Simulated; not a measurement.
# Te2LuK, PBE: a self-consistent calculation at fixed positions

Program: an electronic-structure code (development build), plane waves with its own PAW datasets. The cell is a known structure type with other elements put in, at an estimated volume, with no exact symmetry. It was generated, and needn't be a real material.

## Input

Lengths are in Å, energies in eV and positions fractional. Keys for the starting density, mixing and convergence are left out.

```yaml
crystal:
  lattice:
    - [4.12297004, -0.00944911, 0.05117704]
    - [-2.06966883, 3.5940657, -0.06198054]
    - [0.10300752, -2.47299137, 7.96129174]
  atoms:
    - { symbol: Te, position: [0.231794, 0.462565, 0.697282], spin: 0.25 }
    - { symbol: Te, position: [0.753167, 0.531107, 0.300476], spin: 0.25 }
    - { symbol: Lu, position: [0.514297, 0.009053, 0.49967], spin: 0.25 }
    - { symbol: K, position: [0.011622, 0.992513, 0.997286], spin: 0.25 }
kpoints:
  mp_grid: { grid: [5, 5, 3], shift: [0.0, 0.0, 0.0] }
magnetization:
  spin_polarized: true
scf:
  occupations: { method: fermi_dirac, width: 0.0613 }
hamiltonian:
  pseudopotentials: { kind: paw }
  xc: pbe
basis:
  ecutwfc: 420
total_charge: -1.0
```

## Result

- Free energy: -30223.3319 eV per cell, -7555.8330 eV per atom (its zero depends on the PAW datasets)
- Energy extrapolated to zero smearing: -30223.3232 eV per cell
- Valence electrons: 67
- k-points at the start of the run: 38
- Spin: collinear, with every site's spin moment under 0.01 μB

Electrons near each atom are the smooth valence density's integral over a sphere (radii in Å: Te 1.40, Lu 1.40, K 1.40). The spheres may overlap, only waves up to 11 Å⁻¹ are summed, and the values aren't ionic charges.

| Atom | Electrons |
|---|---|
| Te 1 | 14.44 |
| Te 2 | 14.43 |
| Lu 3 | 23.20 |
| K 4 | 7.94 |

Long-wave Fourier components of the smooth valence density, as its integral over the cell times exp(-iG·r), in electrons:

| h k l | d, Å | Re | Im |
|---|---|---|---|
| 0 0 1 | 7.934 | -24.7 | 0.02 |
| 0 0 2 | 3.967 | 7.28 | 0.03 |
| 0 1 -1 | 3.559 | -10.7 | 1.32 |
| 1 0 0 | 3.534 | -11.6 | 1.34 |
| 1 -1 0 | 3.525 | -9.91 | 0.02 |
| 1 -1 1 | 3.459 | 3.31 | -1.88 |
| 0 1 0 | 3.417 | 3.50 | -1.20 |
| 1 0 -1 | 3.407 | 3.66 | -3.02 |
| 0 1 -2 | 3.101 | 40.3 | -0.91 |
| 1 0 1 | 3.075 | 40.3 | -0.86 |
| 1 -1 -1 | 3.026 | 39.2 | -0.96 |
| 1 -1 2 | 2.906 | -3.26 | 0.43 |
| 1 0 -2 | 2.840 | -2.00 | 1.39 |
| 0 1 1 | 2.838 | -2.67 | 1.47 |

This state isn't known to be the ground state.
